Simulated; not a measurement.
# GeGa4P8, PBE: a self-consistent calculation at fixed positions

Program: an electronic-structure code (development build), plane waves with its own PAW datasets. The cell is a known structure type with other elements put in, then strained and with its atoms displaced. It was generated, and needn't be a real material.

## Input

Lengths are in Å, energies in eV and positions fractional. Keys for the starting density, mixing and convergence are left out.

```yaml
crystal:
  lattice:
    - [-0.004939, 3.441548, -0.007061]
    - [7.02456, -1.730774, -0.033494]
    - [-0.736648, 1.739992, -8.88042]
  atoms:
    - { symbol: Ge, position: [0.013084, 0.003795, 0.986841] }
    - { symbol: Ga, position: [0.768452, 0.15516, 0.623531] }
    - { symbol: Ga, position: [0.211762, 0.829248, 0.357905] }
    - { symbol: Ga, position: [0.496542, 0.622953, 0.741468] }
    - { symbol: Ga, position: [0.630403, 0.402444, 0.279779] }
    - { symbol: P, position: [0.10819, 0.101653, 0.784351] }
    - { symbol: P, position: [0.839232, 0.892263, 0.246403] }
    - { symbol: P, position: [0.657225, 0.79687, 0.526097] }
    - { symbol: P, position: [0.308466, 0.162234, 0.453684] }
    - { symbol: P, position: [0.520153, 0.806931, 0.919189] }
    - { symbol: P, position: [0.578796, 0.206817, 0.092744] }
    - { symbol: P, position: [0.891505, 0.468717, 0.717098] }
    - { symbol: P, position: [0.096454, 0.546811, 0.303571] }
kpoints:
  mp_grid: { grid: [6, 3, 2], shift: [0.0, 0.0, 0.0] }
magnetization:
  spin_polarized: false
scf:
  occupations: { method: fermi_dirac }
  lower_state_search: "off"
hamiltonian:
  pseudopotentials: { kind: paw }
  xc: pbe
basis:
  ecutwfc: 420
```

## Result

- Free energy: -25454.0474 eV per cell, -1958.0036 eV per atom (its zero depends on the PAW datasets)
- Energy extrapolated to zero smearing: -25453.9353 eV per cell
- Valence electrons: 106
- k-points at the start of the run: 20
- Spin: not polarised

Electrons near each atom are the smooth valence density's integral over a sphere (radii in Å: Ge 1.40, Ga 1.40, P 1.39). The spheres may overlap, only waves up to 11 Å⁻¹ are summed, and the values aren't ionic charges.

| Atom | Electrons |
|---|---|
| Ge 1 | 13.99 |
| Ga 2 | 12.89 |
| Ga 3 | 13.71 |
| Ga 4 | 13.42 |
| Ga 5 | 13.43 |
| P 6 | 5.03 |
| P 7 | 5.07 |
| P 8 | 4.69 |
| P 9 | 4.70 |
| P 10 | 5.16 |
| P 11 | 4.73 |
| P 12 | 5.16 |
| P 13 | 6.00 |

Long-wave Fourier components of the smooth valence density, as its integral over the cell times exp(-iG·r), in electrons:

| h k l | d, Å | Re | Im |
|---|---|---|---|
| 0 0 1 | 8.881 | -8.64 | -0.45 |
| 0 1 0 | 7.001 | 11.3 | 2.60 |
| 0 1 -1 | 5.717 | 6.97 | -1.90 |
| 0 1 1 | 5.303 | 9.02 | 1.70 |
| 0 0 2 | 4.440 | -14.3 | 6.82 |
| 0 1 -2 | 3.888 | 44.8 | -3.01 |
| 0 1 2 | 3.625 | 11.0 | -4.01 |
| 0 2 0 | 3.501 | 3.75 | -2.79 |
| 0 2 -1 | 3.346 | -17.0 | 0.36 |
| 1 -1 1 | 3.300 | -9.18 | 8.22 |
| 1 0 0 | 3.291 | -2.14 | 7.86 |
| 1 0 1 | 3.274 | 0.82 | -4.79 |
| 1 -1 0 | 3.273 | 4.55 | -2.71 |
| 0 2 1 | 3.174 | 44.2 | 0.52 |

This state isn't known to be the ground state.
